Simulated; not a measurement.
# Pd3Be, PBE: a self-consistent calculation at fixed positions

Program: an electronic-structure code (development build), plane waves with its own PAW datasets. The cell is a known structure type with other elements put in, at an estimated volume. It was generated, and needn't be a real material.

## Input

Lengths are in Å, energies in eV and positions fractional. Keys for the starting density, mixing and convergence are left out.

```yaml
crystal:
  lattice:
    - [3.688096, 0.0, 0.0]
    - [0.0, 3.688096, 0.0]
    - [0.0, 0.0, 3.688096]
  atoms:
    - { symbol: Pd, position: [0.0, 0.5, 0.5] }
    - { symbol: Pd, position: [0.5, 0.0, 0.5] }
    - { symbol: Pd, position: [0.5, 0.5, 0.0] }
    - { symbol: Be, position: [0.0, 0.0, 0.0] }
kpoints:
  mp_grid: { grid: [5, 5, 5], shift: [0.5, 0.5, 0.5] }
magnetization:
  spin_polarized: false
scf:
  occupations: { method: fermi_dirac, width: 0.0489 }
  lower_state_search: "off"
hamiltonian:
  pseudopotentials: { kind: paw }
  xc: pbe
basis:
  ecutwfc: 420
```

## Result

- Free energy: -21011.6352 eV per cell, -5252.9088 eV per atom (its zero depends on the PAW datasets)
- Energy extrapolated to zero smearing: -21011.6248 eV per cell
- Valence electrons: 56
- k-points at the start of the run: 10
- Spin: not polarised

Electrons near each atom are the smooth valence density's integral over a sphere (radii in Å: Pd 1.40, Be 1.31). The spheres may overlap, only waves up to 11 Å⁻¹ are summed, and the values aren't ionic charges.

| Atom | Electrons |
|---|---|
| Pd 1 | 17.64 |
| Pd 2 | 17.64 |
| Pd 3 | 17.64 |
| Be 4 | 1.87 |

Long-wave Fourier components of the smooth valence density, as its integral over the cell times exp(-iG·r), in electrons:

| h k l | d, Å | Re | Im |
|---|---|---|---|
| 0 0 1 | 3.688 | -12.5 | 0.00 |
| 0 1 0 | 3.688 | -12.5 | 0.00 |
| 1 0 0 | 3.688 | -12.5 | 0.00 |
| 0 1 1 | 2.608 | -9.96 | 0.00 |
| 0 1 -1 | 2.608 | -9.96 | 0.00 |
| 1 0 1 | 2.608 | -9.96 | 0.00 |
| 1 0 -1 | 2.608 | -9.96 | 0.00 |
| 1 1 0 | 2.608 | -9.96 | 0.00 |
| 1 -1 0 | 2.608 | -9.96 | 0.00 |
| 1 1 1 | 2.129 | 24.3 | 0.00 |
| 1 1 -1 | 2.129 | 24.3 | 0.00 |
| 1 -1 1 | 2.129 | 24.3 | 0.00 |
| 1 -1 -1 | 2.129 | 24.3 | 0.00 |
| 0 0 2 | 1.844 | 19.4 | 0.00 |

This state isn't known to be the ground state.
